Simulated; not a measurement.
# Pb2SrAl2, PBE with spin-orbit coupling: a self-consistent calculation at fixed positions

Program: an electronic-structure code (development build), plane waves with its own PAW datasets. The cell is strained, with displaced atoms. It was generated, and needn't be a real material.

## Input

Lengths are in Å, energies in eV and positions fractional. Keys for the starting density, mixing and convergence are left out.

```yaml
crystal:
  lattice:
    - [0.016255, 4.320617, 0.035579]
    - [4.483573, 0.016255, 0.024908]
    - [2.218667, 2.123802, -5.51508]
  atoms:
    - { symbol: Pb, position: [0.378059, 0.383372, 0.23817] }
    - { symbol: Pb, position: [0.633604, 0.614671, 0.767444] }
    - { symbol: Sr, position: [0.992033, 0.002554, 0.998287] }
    - { symbol: Al, position: [0.765197, 0.25313, 0.492426] }
    - { symbol: Al, position: [0.243251, 0.74148, 0.498005] }
kpoints:
  mp_grid: { grid: [5, 4, 3], shift: [0.0, 0.5, 0.0] }
magnetization:
  noncollinear: true
  spin_orbit: true
scf:
  occupations: { method: fermi_dirac }
hamiltonian:
  pseudopotentials: { kind: paw_fr }
  xc: pbe
basis:
  ecutwfc: 420
```

## Result

- Free energy: -28507.8385 eV per cell, -5701.5677 eV per atom (its zero depends on the PAW datasets)
- Energy extrapolated to zero smearing: -28507.8105 eV per cell
- Valence electrons: 44
- k-points at the start of the run: 30
- Spin: spinor wavefunctions, with every site's spin moment under 0.01 μB

Electrons near each atom are the smooth valence density's integral over a sphere (radii in Å: Pb 1.40, Sr 1.40, Al 1.40). The spheres may overlap, only waves up to 11 Å⁻¹ are summed, and the values aren't ionic charges.

| Atom | Electrons |
|---|---|
| Pb 1 | 12.57 |
| Pb 2 | 12.54 |
| Sr 3 | 8.14 |
| Al 4 | 2.28 |
| Al 5 | 2.27 |

Long-wave Fourier components of the smooth valence density, as its integral over the cell times exp(-iG·r), in electrons:

| h k l | d, Å | Re | Im |
|---|---|---|---|
| 0 0 1 | 5.545 | 5.89 | -0.07 |
| 0 1 0 | 4.173 | -8.50 | -0.19 |
| 0 1 1 | 4.141 | -8.00 | 0.13 |
| 1 0 0 | 4.048 | -7.08 | 0.81 |
| 1 0 1 | 4.003 | -9.00 | 1.19 |
| 1 1 1 | 3.122 | 19.3 | -0.56 |
| 1 -1 0 | 3.100 | 19.1 | -0.29 |
| 0 1 -1 | 2.868 | 12.9 | 0.09 |
| 0 1 2 | 2.837 | 12.9 | -0.23 |
| 1 0 -1 | 2.831 | 13.4 | 0.00 |
| 1 0 2 | 2.786 | 11.8 | -0.25 |
| 0 0 2 | 2.772 | -8.89 | 0.61 |
| 1 1 0 | 2.743 | 5.26 | 0.12 |
| 1 -1 -1 | 2.710 | 4.77 | 0.17 |

This state isn't known to be the ground state.
